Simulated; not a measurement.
# Ru4O8, PBE: a self-consistent calculation at fixed positions

Program: an electronic-structure code (development build), plane waves with its own PAW datasets. The cell is strained, with displaced atoms. It was generated, and needn't be a real material.

## Input

Lengths are in Å, energies in eV and positions fractional. Keys for the starting density, mixing and convergence are left out.

```yaml
crystal:
  lattice:
    - [4.709502, -0.060182, 0.008853]
    - [-0.060182, 4.839336, -0.089429]
    - [0.008853, -0.089429, 4.744761]
  atoms:
    - { symbol: Ru, position: [0.028038, 0.991039, 0.970135] }
    - { symbol: Ru, position: [0.509945, 0.968152, 0.457018] }
    - { symbol: Ru, position: [0.470047, 0.469359, 0.051009] }
    - { symbol: Ru, position: [0.983257, 0.489307, 0.509064] }
    - { symbol: O, position: [0.35373, 0.365221, 0.352474] }
    - { symbol: O, position: [0.138401, 0.624756, 0.841118] }
    - { symbol: O, position: [0.827418, 0.092686, 0.642129] }
    - { symbol: O, position: [0.664429, 0.83972, 0.177778] }
    - { symbol: O, position: [0.638934, 0.597382, 0.626366] }
    - { symbol: O, position: [0.839279, 0.326261, 0.154285] }
    - { symbol: O, position: [0.122788, 0.835651, 0.364402] }
    - { symbol: O, position: [0.351199, 0.128549, 0.878348] }
kpoints:
  mp_grid: { grid: [4, 4, 4], shift: [0.0, 0.5, 0.0] }
magnetization:
  spin_polarized: false
scf:
  occupations: { method: fermi_dirac }
  lower_state_search: "off"
hamiltonian:
  pseudopotentials: { kind: paw }
  xc: pbe
basis:
  ecutwfc: 420
```

## Result

- Free energy: -28039.8363 eV per cell, -2336.6530 eV per atom (its zero depends on the PAW datasets)
- Energy extrapolated to zero smearing: -28039.7259 eV per cell
- Valence electrons: 112
- k-points at the start of the run: 32
- Spin: not polarised

Electrons near each atom are the smooth valence density's integral over a sphere (radii in Å: Ru 1.40, O 0.95). The spheres may overlap, only waves up to 11 Å⁻¹ are summed, and the values aren't ionic charges.

| Atom | Electrons |
|---|---|
| Ru 1 | 16.31 |
| Ru 2 | 16.65 |
| Ru 3 | 16.61 |
| Ru 4 | 16.39 |
| O 5 | 6.01 |
| O 6 | 5.83 |
| O 7 | 5.82 |
| O 8 | 6.01 |
| O 9 | 5.76 |
| O 10 | 5.77 |
| O 11 | 5.76 |
| O 12 | 5.93 |

Long-wave Fourier components of the smooth valence density, as the integral over the cell of the density times exp(-iG·r), in electrons:

| h k l | d, Å | Re | Im |
|---|---|---|---|
| 0 1 0 | 4.836 | -0.47 | 0.38 |
| 0 0 1 | 4.742 | -2.09 | -5.59 |
| 1 0 0 | 4.708 | 0.10 | -0.85 |
| 0 1 -1 | 3.451 | 2.16 | -6.69 |
| 1 -1 0 | 3.417 | 1.25 | -0.57 |
| 1 0 1 | 3.346 | 1.36 | 1.72 |
| 1 0 -1 | 3.336 | -0.86 | -15.2 |
| 1 1 0 | 3.332 | 1.05 | 2.93 |
| 0 1 1 | 3.325 | 1.77 | -2.95 |
| 1 -1 1 | 2.810 | 28.4 | -4.97 |
| 1 1 -1 | 2.757 | 24.8 | 2.12 |
| 1 -1 -1 | 2.735 | 23.9 | -3.55 |
| 1 1 1 | 2.697 | 25.1 | 4.04 |
| 0 2 0 | 2.418 | 25.7 | 6.70 |

This state isn't known to be the ground state.
